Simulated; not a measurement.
# S4Nb2Na2, RPBE +U: a self-consistent calculation at fixed positions

Program: an electronic-structure code (development build), plane waves with its own PAW datasets. The cell matches entry 1538424 of the Crystallography Open Database, at 0.985 times its volume per atom.

## Input

Lengths are in Å, energies in eV and positions fractional. Keys for the starting density, mixing and convergence are left out.

```yaml
crystal:
  lattice:
    - [1.674597, 2.900486, 0.0]
    - [-1.674597, 2.900486, 0.0]
    - [0.0, 0.0, 14.447508]
  atoms:
    - { symbol: S, position: [0.3333, 0.3334, 0.142] }
    - { symbol: S, position: [0.6666, 0.6667, 0.642] }
    - { symbol: S, position: [0.3333, 0.3334, 0.358] }
    - { symbol: S, position: [0.6667, 0.6667, 0.858] }
    - { symbol: Nb, position: [0.0, 0.0, 0.25] }
    - { symbol: Nb, position: [0.0, 0.0, 0.75] }
    - { symbol: Na, position: [0.0, 0.0, 0.0] }
    - { symbol: Na, position: [0.0, 0.0, 0.5] }
kpoints:
  mp_grid: { grid: [6, 6, 2], shift: [0.0, 0.0, 0.0] }
magnetization:
  spin_polarized: true
scf:
  occupations: { method: fermi_dirac }
hamiltonian:
  pseudopotentials: { kind: paw }
  xc: rpbe
  hubbard:
    projectors: all-electron-ortho-atomic
    sites:
      - { species: Nb, l: d, u_eff: 3.14 }
      - { species: S, l: p, u_eff: 0.0 }
    v: [{ species: [Nb, S], l: [d, p], v: 0.72, r_cut: 2.981 }]
basis:
  ecutwfc: 420
```

## Result

- Free energy: -15722.3849 eV per cell, -1965.2981 eV per atom (its zero depends on the PAW datasets)
- Energy extrapolated to zero smearing: -15722.3836 eV per cell
- Valence electrons: 68
- k-points at the start of the run: 26
- Spin: collinear, with every site's spin moment under 0.01 μB

Electrons near each atom are the smooth valence density's integral over a sphere (radii in Å: S 1.32, Nb 1.40, Na 1.40). The spheres may overlap, only waves up to 11 Å⁻¹ are summed, and the values aren't ionic charges.

| Atom | Electrons |
|---|---|
| S 1 | 5.56 |
| S 2 | 5.56 |
| S 3 | 5.56 |
| S 4 | 5.56 |
| Nb 5 | 11.49 |
| Nb 6 | 11.49 |
| Na 7 | 8.34 |
| Na 8 | 8.34 |

Long-wave Fourier components of the smooth valence density, as its integral over the cell times exp(-iG·r), in electrons:

| h k l | d, Å | Re | Im |
|---|---|---|---|
| 0 0 2 | 7.224 | -10.7 | 0.00 |
| 0 0 4 | 3.612 | 17.7 | 0.00 |
| 0 1 0 | 2.901 | 21.2 | 0.00 |
| 1 1 0 | 2.901 | 21.2 | 0.00 |
| 1 0 0 | 2.901 | 21.2 | 0.00 |
| 0 1 1 | 2.844 | -6.47 | 0.00 |
| 0 1 -1 | 2.844 | 6.47 | 0.00 |
| 1 1 1 | 2.844 | 6.47 | 0.00 |
| 1 1 -1 | 2.844 | -6.47 | 0.00 |
| 1 0 1 | 2.844 | -6.47 | 0.00 |
| 1 0 -1 | 2.844 | 6.47 | 0.00 |
| 0 1 2 | 2.692 | 1.75 | 0.00 |
| 0 1 -2 | 2.692 | 1.75 | 0.00 |
| 1 0 2 | 2.692 | 1.75 | 0.00 |

This state isn't known to be the ground state.
